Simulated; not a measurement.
# VF3K, HSE06: a self-consistent calculation at fixed positions

Program: an electronic-structure code (development build), plane waves with its own PAW datasets. The cell is a known structure type with other elements put in, at an estimated volume. It was generated, and needn't be a real material.

## Input

Lengths are in Å, energies in eV and positions fractional. Keys for the starting density, mixing and convergence are left out.

```yaml
crystal:
  lattice:
    - [4.232757, 0.0, 0.0]
    - [0.0, 4.232757, 0.0]
    - [0.0, 0.0, 4.232757]
  atoms:
    - { symbol: V, position: [0.5, 0.5, 0.5], spin: 2.0 }
    - { symbol: F, position: [0.0, 0.5, 0.5] }
    - { symbol: F, position: [0.5, 0.0, 0.5] }
    - { symbol: F, position: [0.5, 0.5, 0.0] }
    - { symbol: K, position: [0.0, 0.0, 0.0] }
kpoints:
  mp_grid: { grid: [4, 4, 4], shift: [0, 0, 0] }
magnetization:
  spin_polarized: true
scf:
  occupations: { method: fermi_dirac }
hamiltonian:
  pseudopotentials: { kind: paw }
  xc: hse06
basis:
  ecutwfc: 420
```

## Result

- Free energy: -6880.9319 eV per cell, -1376.1864 eV per atom (its zero depends on the PAW datasets)
- Energy extrapolated to zero smearing: -6880.9319 eV per cell
- Valence electrons: 43
- k-points at the start of the run: 10
- Spin: collinear
- Total spin moment of the cell: about 3.0 μB

Electrons near each atom are the smooth valence density's integral over a sphere (radii in Å: V 1.40, F 0.96, K 1.40). The spheres may overlap, only waves up to 11 Å⁻¹ are summed, and the values aren't ionic charges. The spin moments are the program's own, from other spheres that don't overlap.

| Atom | Electrons | Spin moment, μB |
|---|---|---|
| V 1 | 12.08 | 2.32 |
| F 2 | 6.76 | 0.02 |
| F 3 | 6.76 | 0.02 |
| F 4 | 6.76 | 0.02 |
| K 5 | 7.79 | 0.00 |

Long-wave Fourier components of the smooth valence density, as its integral over the cell times exp(-iG·r), in electrons:

| h k l | d, Å | Re | Im |
|---|---|---|---|
| 0 0 1 | 4.233 | -9.92 | 0.00 |
| 0 1 0 | 4.233 | -9.92 | 0.00 |
| 1 0 0 | 4.233 | -9.92 | 0.00 |
| 0 1 1 | 2.993 | 7.85 | 0.00 |
| 0 1 -1 | 2.993 | 7.85 | 0.00 |
| 1 0 1 | 2.993 | 7.85 | 0.00 |
| 1 0 -1 | 2.993 | 7.85 | 0.00 |
| 1 1 0 | 2.993 | 7.85 | 0.00 |
| 1 -1 0 | 2.993 | 7.85 | 0.00 |
| 1 1 1 | 2.444 | 11.4 | 0.00 |
| 1 1 -1 | 2.444 | 11.4 | 0.00 |
| 1 -1 1 | 2.444 | 11.4 | 0.00 |
| 1 -1 -1 | 2.444 | 11.4 | 0.00 |
| 0 0 2 | 2.116 | 22.3 | 0.00 |

This state isn't known to be the ground state. A hybrid can settle in a wrong state on a partly filled d or f shell, so these values are doubtful.
